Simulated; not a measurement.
# PaNa3F8, PBE: a self-consistent calculation at fixed positions

Program: an electronic-structure code (development build), plane waves with its own PAW datasets. The cell is strained, with displaced atoms. It was generated, and needn't be a real material.

## Input

Lengths are in Å, energies in eV and positions fractional. Keys for the starting density, mixing and convergence are left out.

```yaml
crystal:
  lattice:
    - [0.004384, 5.561595, 0.007157]
    - [5.565039, 0.004384, -0.001917]
    - [2.786625, 2.775844, -5.573374]
  atoms:
    - { symbol: Pa, position: [0.996331, 0.985138, 2.6e-05] }
    - { symbol: Na, position: [0.793635, 0.268369, 0.463206] }
    - { symbol: Na, position: [0.208333, 0.629651, 0.524287] }
    - { symbol: F, position: [0.352979, 0.425225, 0.748964] }
    - { symbol: F, position: [0.342965, 0.845413, 0.746685] }
    - { symbol: F, position: [0.835462, 0.887997, 0.772203] }
    - { symbol: F, position: [0.872517, 0.403093, 0.761248] }
    - { symbol: F, position: [0.662055, 0.197228, 0.185527] }
    - { symbol: F, position: [0.641133, 0.684339, 0.202119] }
    - { symbol: F, position: [0.07189, 0.648528, 0.271851] }
    - { symbol: F, position: [0.151839, 0.146635, 0.218141] }
    - { symbol: Na, position: [0.515943, 0.513744, 0.977766] }
kpoints:
  mp_grid: { grid: [4, 4, 3], shift: [0.5, 0.5, 0.0] }
magnetization:
  spin_polarized: false
scf:
  occupations: { method: fermi_dirac }
  lower_state_search: "off"
hamiltonian:
  pseudopotentials: { kind: paw }
  xc: pbe
basis:
  ecutwfc: 420
```

## Result

- Free energy: -24588.7357 eV per cell, -2049.0613 eV per atom (its zero depends on the PAW datasets)
- Energy extrapolated to zero smearing: -24588.7356 eV per cell
- Valence electrons: 96
- k-points at the start of the run: 24
- Spin: not polarised

Electrons near each atom are the smooth valence density's integral over a sphere (radii in Å: Pa 1.40, Na 1.40, F 0.96). The spheres may overlap, only waves up to 11 Å⁻¹ are summed, and the values aren't ionic charges.

| Atom | Electrons |
|---|---|
| Pa 1 | 9.47 |
| Na 2 | 8.32 |
| Na 3 | 8.95 |
| F 4 | 6.69 |
| F 5 | 6.65 |
| F 6 | 6.69 |
| F 7 | 6.72 |
| F 8 | 6.67 |
| F 9 | 6.73 |
| F 10 | 6.73 |
| F 11 | 6.66 |
| Na 12 | 8.51 |

Long-wave Fourier components of the smooth valence density, as its integral over the cell times exp(-iG·r), in electrons:

| h k l | d, Å | Re | Im |
|---|---|---|---|
| 0 0 1 | 5.576 | 7.45 | 1.59 |
| 1 0 0 | 4.982 | 7.09 | 3.01 |
| 0 1 1 | 4.981 | 2.78 | -2.75 |
| 0 1 0 | 4.978 | -8.70 | 2.01 |
| 1 0 1 | 4.972 | -0.13 | 2.00 |
| 1 1 1 | 3.937 | 1.23 | -1.76 |
| 1 -1 0 | 3.931 | 0.01 | 4.71 |
| 1 1 0 | 3.218 | 21.4 | 2.42 |
| 1 -1 -1 | 3.216 | 32.1 | -4.31 |
| 1 1 2 | 3.214 | 20.7 | 5.54 |
| 1 -1 1 | 3.209 | 20.3 | -4.17 |
| 1 0 -1 | 3.094 | -11.2 | 7.52 |
| 0 1 2 | 3.092 | -3.81 | -6.00 |
| 0 1 -1 | 3.090 | 9.62 | 4.14 |

This state isn't known to be the ground state.
